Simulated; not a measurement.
# F, a composed functional: a self-consistent calculation at fixed positions

Program: an electronic-structure code (development build), plane waves with its own PAW datasets. The system is an isolated atom, molecule or cluster in a periodic box.

## Input

Lengths are in Å, energies in eV and positions fractional. Keys for the starting density, mixing and convergence are left out.

```yaml
crystal:
  lattice:
    - [9.745389, 0.0, 0.0]
    - [0.0, 9.004151, 0.0]
    - [0.0, 0.0, 8.436422]
  atoms:
    - { symbol: F, position: [0.061188, 0.307705, 0.668455] }
kpoints:
  mp_grid: { grid: [1, 1, 1], shift: [0.0, 0.0, 0.0] }
magnetization:
  spin_polarized: false
scf:
  occupations: { method: fermi_dirac, width: 0.014 }
  lower_state_search: "off"
hamiltonian:
  pseudopotentials: { kind: paw }
  xc: { exchange: r2scan, correlation: pbesol }
basis:
  ecutwfc: 500
```

## Result

- Free energy: -805.9723 eV per cell, -805.9723 eV per atom (its zero depends on the PAW datasets)
- Energy extrapolated to zero smearing: -805.9534 eV per cell
- Valence electrons: 7
- k-points at the start of the run: 1
- Spin: not polarised

Electrons near each atom are the smooth valence density's integral over a sphere (radii in Å: F 0.96). The spheres may overlap, only waves up to 11 Å⁻¹ are summed, and the values aren't ionic charges.

| Atom | Electrons |
|---|---|
| F 1 | 6.28 |

Long-wave Fourier components of the smooth valence density, as its integral over the cell times exp(-iG·r), in electrons:

| h k l | d, Å | Re | Im |
|---|---|---|---|
| 1 0 0 | 9.745 | 6.31 | -2.55 |
| 0 1 0 | 9.004 | -2.40 | -6.33 |
| 0 0 1 | 8.436 | -3.30 | 5.87 |
| 1 1 0 | 6.613 | -4.47 | -4.83 |
| 1 -1 0 | 6.613 | 0.14 | 6.58 |
| 1 0 1 | 6.378 | -0.84 | 6.50 |
| 1 0 -1 | 6.378 | -5.12 | -4.09 |
| 0 1 1 | 6.156 | 6.45 | 0.97 |
| 0 1 -1 | 6.156 | -4.18 | 5.01 |
| 1 1 1 | 5.205 | 6.17 | -1.47 |
| 1 1 -1 | 5.205 | -1.94 | 6.04 |
| 1 -1 1 | 5.205 | -5.60 | -2.99 |
| 1 -1 -1 | 5.205 | 5.46 | -3.23 |
| 2 0 0 | 4.873 | 4.50 | -4.35 |

This state isn't known to be the ground state.
